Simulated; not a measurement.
# RbFeF3, a composed functional: a self-consistent calculation at fixed positions

Program: an electronic-structure code (development build), plane waves with its own PAW datasets. The cell is a known structure type with other elements put in, at an estimated volume. It was generated, and needn't be a real material.

## Input

Lengths are in Å, energies in eV and positions fractional. Keys for the starting density, mixing and convergence are left out.

```yaml
crystal:
  lattice:
    - [4.02151752, 0.0, 0.0]
    - [0.0, 4.02151752, 0.0]
    - [0.0, 0.0, 4.02151752]
  atoms:
    - { symbol: Rb, position: [0.5, 0.5, 0.5] }
    - { symbol: Fe, position: [0.0, 0.0, 0.0], spin: 4.0 }
    - { symbol: F, position: [0.5, 0.0, 0.0] }
    - { symbol: F, position: [0.0, 0.5, 0.0] }
    - { symbol: F, position: [0.0, 0.0, 0.5] }
kpoints:
  mp_grid: { grid: [5, 5, 5], shift: [0, 0, 0] }
magnetization:
  spin_polarized: true
scf:
  occupations: { method: gaussian, width: 0.0783 }
hamiltonian:
  pseudopotentials: { kind: paw }
  xc:
    exchange: pbe
    correlation: pbe
    exx: { coeff: 0.382, omega: 0.173 }
basis:
  ecutwfc: 420
```

## Result

- Free energy: -10179.4541 eV per cell, -2035.8908 eV per atom (its zero depends on the PAW datasets)
- Energy extrapolated to zero smearing: -10179.4541 eV per cell
- Valence electrons: 46
- k-points at the start of the run: 10
- Spin: collinear
- Total spin moment of the cell: about 4.0 μB

Electrons near each atom are the smooth valence density's integral over a sphere (radii in Å: Rb 1.40, Fe 1.40, F 0.96). The spheres may overlap, only waves up to 11 Å⁻¹ are summed, and the values aren't ionic charges. The spin moments are the program's own, from other spheres that don't overlap.

| Atom | Electrons | Spin moment, μB |
|---|---|---|
| Rb 1 | 7.50 | 0.00 |
| Fe 2 | 15.69 | 3.50 |
| F 3 | 6.82 | 0.05 |
| F 4 | 6.82 | 0.06 |
| F 5 | 6.82 | 0.06 |

Long-wave Fourier components of the smooth valence density, as its integral over the cell times exp(-iG·r), in electrons:

| h k l | d, Å | Re | Im |
|---|---|---|---|
| 0 0 1 | 4.021 | 13.4 | 0.00 |
| 0 1 0 | 4.021 | 13.4 | 0.00 |
| 1 0 0 | 4.021 | 13.4 | 0.00 |
| 0 1 1 | 2.844 | 9.62 | 0.00 |
| 0 1 -1 | 2.844 | 9.41 | 0.00 |
| 1 0 1 | 2.844 | 9.47 | 0.00 |
| 1 0 -1 | 2.844 | 9.47 | 0.00 |
| 1 1 0 | 2.844 | 9.47 | 0.00 |
| 1 -1 0 | 2.844 | 9.47 | 0.00 |
| 1 1 1 | 2.322 | -6.99 | 0.00 |
| 1 1 -1 | 2.322 | -7.12 | 0.00 |
| 1 -1 1 | 2.322 | -7.12 | 0.00 |
| 1 -1 -1 | 2.322 | -6.99 | 0.00 |
| 0 0 2 | 2.011 | 22.7 | 0.00 |

This state isn't known to be the ground state.
